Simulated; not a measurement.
# Na6P2Se8, PBE: a self-consistent calculation at fixed positions

Program: an electronic-structure code (development build), plane waves with its own PAW datasets. The cell is a known structure type with other elements put in, then strained and with its atoms displaced. It was generated, and needn't be a real material.

## Input

Lengths are in Å, energies in eV and positions fractional. Keys for the starting density, mixing and convergence are left out.

```yaml
crystal:
  lattice:
    - [7.343102, -0.021898, -0.002993]
    - [-0.021898, 7.361282, 0.002956]
    - [-0.003047, 0.003009, 7.478879]
  atoms:
    - { symbol: Na, position: [0.983974, 0.491758, 0.424076] }
    - { symbol: Na, position: [0.479688, 0.036146, 0.574847] }
    - { symbol: Na, position: [0.52326, 0.995012, 0.059786] }
    - { symbol: Na, position: [0.007922, 0.493385, 0.929844] }
    - { symbol: Na, position: [0.027858, 0.000154, 0.987799] }
    - { symbol: Na, position: [0.508442, 0.461316, 0.511253] }
    - { symbol: P, position: [0.9997, 0.00094, 0.540087] }
    - { symbol: P, position: [0.495449, 0.500815, 0.980924] }
    - { symbol: Se, position: [0.306404, 0.361288, 0.183614] }
    - { symbol: Se, position: [0.32127, 0.725411, 0.8266] }
    - { symbol: Se, position: [0.694606, 0.64964, 0.179985] }
    - { symbol: Se, position: [0.633339, 0.330183, 0.852419] }
    - { symbol: Se, position: [0.796264, 0.144031, 0.330134] }
    - { symbol: Se, position: [0.857631, 0.808552, 0.680758] }
    - { symbol: Se, position: [0.192763, 0.888191, 0.297533] }
    - { symbol: Se, position: [0.15504, 0.190529, 0.65792] }
kpoints:
  mp_grid: { grid: [3, 3, 3], shift: [0.5, 0.0, 0.0] }
magnetization:
  spin_polarized: false
scf:
  occupations: { method: fermi_dirac }
  lower_state_search: "off"
hamiltonian:
  pseudopotentials: { kind: paw }
  xc: pbe
basis:
  ecutwfc: 420
```

## Result

- Free energy: -54191.1841 eV per cell, -3386.9490 eV per atom (its zero depends on the PAW datasets)
- Energy extrapolated to zero smearing: -54191.1822 eV per cell
- Valence electrons: 192
- k-points at the start of the run: 14
- Spin: not polarised

Electrons near each atom are the smooth valence density's integral over a sphere (radii in Å: Na 1.40, P 1.39, Se 1.40). The spheres may overlap, only waves up to 11 Å⁻¹ are summed, and the values aren't ionic charges.

| Atom | Electrons |
|---|---|
| Na 1 | 8.22 |
| Na 2 | 8.25 |
| Na 3 | 8.23 |
| Na 4 | 8.23 |
| Na 5 | 8.26 |
| Na 6 | 8.20 |
| P 7 | 5.31 |
| P 8 | 5.37 |
| Se 9 | 15.05 |
| Se 10 | 14.98 |
| Se 11 | 15.01 |
| Se 12 | 15.52 |
| Se 13 | 14.98 |
| Se 14 | 15.25 |
| Se 15 | 14.96 |
| Se 16 | 15.36 |

Long-wave Fourier components of the smooth valence density, as the integral over the cell of the density times exp(-iG·r), in electrons:

| h k l | d, Å | Re | Im |
|---|---|---|---|
| 0 0 1 | 7.479 | 2.79 | -0.49 |
| 0 1 0 | 7.361 | 3.61 | -4.02 |
| 1 0 0 | 7.343 | 0.51 | -3.33 |
| 0 1 1 | 5.248 | -18.4 | 8.41 |
| 0 1 -1 | 5.244 | -12.4 | 6.83 |
| 1 0 -1 | 5.242 | -18.3 | -2.98 |
| 1 0 1 | 5.237 | -11.7 | 0.51 |
| 1 -1 0 | 5.214 | 15.9 | -11.8 |
| 1 1 0 | 5.183 | 13.6 | -0.77 |
| 1 -1 -1 | 4.280 | -8.94 | 1.08 |
| 1 -1 1 | 4.275 | -0.48 | -0.74 |
| 1 1 -1 | 4.260 | 6.84 | -2.45 |
| 1 1 1 | 4.260 | 2.55 | 1.07 |
| 0 0 2 | 3.739 | -19.6 | 0.20 |

This state isn't known to be the ground state.
